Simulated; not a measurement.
# Nd4S8Cu4, PBE: a self-consistent calculation at fixed positions

Program: an electronic-structure code (development build), plane waves with its own PAW datasets. The cell is a crystal's, with a point defect. It was generated, and needn't be a real material.

## Input

Lengths are in Å, energies in eV and positions fractional. Keys for the starting density, mixing and convergence are left out.

```yaml
crystal:
  lattice:
    - [6.714309, 0.002442, -0.000592]
    - [0.002687, 7.387427, 0.000941]
    - [-1.044498, 0.000505, 6.962462]
  atoms:
    - { symbol: Nd, position: [0.805983, 0.052854, 0.202969] }
    - { symbol: Nd, position: [0.191436, 0.546775, 0.306606] }
    - { symbol: Nd, position: [0.198984, 0.943886, 0.812028] }
    - { symbol: Nd, position: [0.808402, 0.456112, 0.701474] }
    - { symbol: S, position: [0.417099, 0.610859, 0.719678] }
    - { symbol: S, position: [0.59323, 0.113717, 0.780523] }
    - { symbol: S, position: [0.588329, 0.385882, 0.28285] }
    - { symbol: S, position: [0.408408, 0.885685, 0.223345] }
    - { symbol: S, position: [0.411407, 0.155707, 0.438722] }
    - { symbol: Cu, position: [0.583506, 0.667353, 0.059604] }
    - { symbol: Cu, position: [0.584266, 0.846327, 0.561063] }
    - { symbol: Cu, position: [0.416289, 0.352608, 0.934901] }
    - { symbol: Cu, position: [0.07837, 0.229872, 0.503186] }
    - { symbol: S, position: [0.927082, 0.727374, 0.005943] }
    - { symbol: S, position: [0.92183, 0.777985, 0.498277] }
    - { symbol: S, position: [0.077777, 0.274872, 0.000806] }
kpoints:
  mp_grid: { grid: [3, 3, 3], shift: [0.5, 0.0, 0.0] }
magnetization:
  spin_polarized: false
scf:
  occupations: { method: fermi_dirac }
  lower_state_search: "off"
hamiltonian:
  pseudopotentials: { kind: paw }
  xc: pbe
basis:
  ecutwfc: 420
```

## Result

- Free energy: -63050.5067 eV per cell, -3940.6567 eV per atom (its zero depends on the PAW datasets)
- Energy extrapolated to zero smearing: -63049.2048 eV per cell
- Valence electrons: 180
- k-points at the start of the run: 14
- Spin: not polarised

Electrons near each atom are the smooth valence density's integral over a sphere (radii in Å: Nd 1.40, S 1.32, Cu 1.40). The spheres may overlap, only waves up to 11 Å⁻¹ are summed, and the values aren't ionic charges.

| Atom | Electrons |
|---|---|
| Nd 1 | 11.44 |
| Nd 2 | 11.44 |
| Nd 3 | 11.43 |
| Nd 4 | 11.44 |
| S 5 | 5.37 |
| S 6 | 5.30 |
| S 7 | 5.28 |
| S 8 | 5.33 |
| S 9 | 5.23 |
| Cu 10 | 18.45 |
| Cu 11 | 18.44 |
| Cu 12 | 18.41 |
| Cu 13 | 18.44 |
| S 14 | 5.36 |
| S 15 | 5.35 |
| S 16 | 5.33 |

Long-wave Fourier components of the smooth valence density, as its integral over the cell times exp(-iG·r), in electrons:

| h k l | d, Å | Re | Im |
|---|---|---|---|
| 0 1 0 | 7.387 | -5.49 | -0.58 |
| 0 0 1 | 6.962 | -0.90 | 5.26 |
| 1 0 0 | 6.640 | -22.4 | 0.26 |
| 1 0 -1 | 5.207 | -23.6 | 4.54 |
| 0 1 1 | 5.067 | -13.7 | 5.52 |
| 0 1 -1 | 5.066 | -21.3 | 3.24 |
| 1 1 0 | 4.940 | -12.9 | -17.2 |
| 1 -1 0 | 4.936 | 26.1 | 24.8 |
| 1 0 1 | 4.484 | -18.6 | -5.13 |
| 1 1 -1 | 4.257 | 8.09 | 19.0 |
| 1 -1 -1 | 4.255 | -1.64 | -21.4 |
| 1 1 1 | 3.834 | 36.6 | 11.5 |
| 1 -1 1 | 3.832 | 40.2 | -20.5 |
| 0 2 0 | 3.694 | -16.4 | 10.5 |

This state isn't known to be the ground state.
